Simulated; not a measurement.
# Pt2Zn2Sn2S4, r2SCAN with spin-orbit coupling: a self-consistent calculation at fixed positions

Program: an electronic-structure code (development build), plane waves with its own PAW datasets. The cell is a known structure type with other elements put in, at an estimated volume. It was generated, and needn't be a real material.

## Input

Lengths are in Å, energies in eV and positions fractional. Keys for the starting density, mixing and convergence are left out.

```yaml
crystal:
  lattice:
    - [3.85184, 0.0, 0.0]
    - [1.92592, -8.14055, 0.0]
    - [0.0, 0.0, -6.001322]
  atoms:
    - { symbol: Pt, position: [0.233, 0.64, 0.75] }
    - { symbol: Pt, position: [0.873, 0.36, 0.25] }
    - { symbol: Zn, position: [0.506, 0.092, 0.751] }
    - { symbol: Zn, position: [0.598, 0.908, 0.251] }
    - { symbol: Sn, position: [0.282, 0.54, 0.133] }
    - { symbol: Sn, position: [0.822, 0.46, 0.633] }
    - { symbol: S, position: [0.466, 0.168, 0.35] }
    - { symbol: S, position: [0.634, 0.832, 0.85] }
    - { symbol: S, position: [0.166, 0.768, 0.35] }
    - { symbol: S, position: [0.934, 0.232, 0.85] }
kpoints:
  mp_grid: { grid: [5, 3, 3], shift: [0.0, 0.0, 0.0] }
magnetization:
  noncollinear: true
  spin_orbit: true
scf:
  occupations: { method: fermi_dirac }
hamiltonian:
  pseudopotentials: { kind: paw_fr }
  xc: r2scan
basis:
  ecutwfc: 500
```

## Result

- Free energy: -47355.1441 eV per cell, -4735.5144 eV per atom (its zero depends on the PAW datasets)
- Energy extrapolated to zero smearing: -47355.1440 eV per cell
- Valence electrons: 112
- k-points at the start of the run: 23
- Spin: spinor wavefunctions, with every site's spin moment under 0.01 μB

Electrons near each atom are the smooth valence density's integral over a sphere (radii in Å: Pt 1.40, Zn 1.40, Sn 1.40, S 1.32). The spheres may overlap, only waves up to 11 Å⁻¹ are summed, and the values aren't ionic charges.

| Atom | Electrons |
|---|---|
| Pt 1 | 17.28 |
| Pt 2 | 17.28 |
| Zn 3 | 11.53 |
| Zn 4 | 11.53 |
| Sn 5 | 12.74 |
| Sn 6 | 12.74 |
| S 7 | 5.47 |
| S 8 | 5.47 |
| S 9 | 5.60 |
| S 10 | 5.60 |

Long-wave Fourier components of the smooth valence density, as its integral over the cell times exp(-iG·r), in electrons:

| h k l | d, Å | Re | Im |
|---|---|---|---|
| 0 1 0 | 8.141 | -20.7 | 0.00 |
| 0 1 1 | 4.830 | -6.53 | 3.03 |
| 0 1 -1 | 4.830 | 6.53 | 3.03 |
| 0 2 0 | 4.070 | 9.22 | 0.00 |
| 1 0 0 | 3.748 | -5.16 | 1.66 |
| 1 1 0 | 3.748 | -5.16 | 1.66 |
| 0 2 1 | 3.369 | 30.3 | -3.52 |
| 0 2 -1 | 3.369 | -30.3 | -3.52 |
| 1 0 1 | 3.179 | 4.76 | -9.73 |
| 1 0 -1 | 3.179 | -9.67 | -4.43 |
| 1 1 1 | 3.179 | -4.76 | 9.73 |
| 1 1 -1 | 3.179 | 9.67 | 4.43 |
| 1 2 0 | 3.141 | -40.3 | 13.7 |
| 1 -1 0 | 3.141 | -40.3 | 13.7 |

This state isn't known to be the ground state.
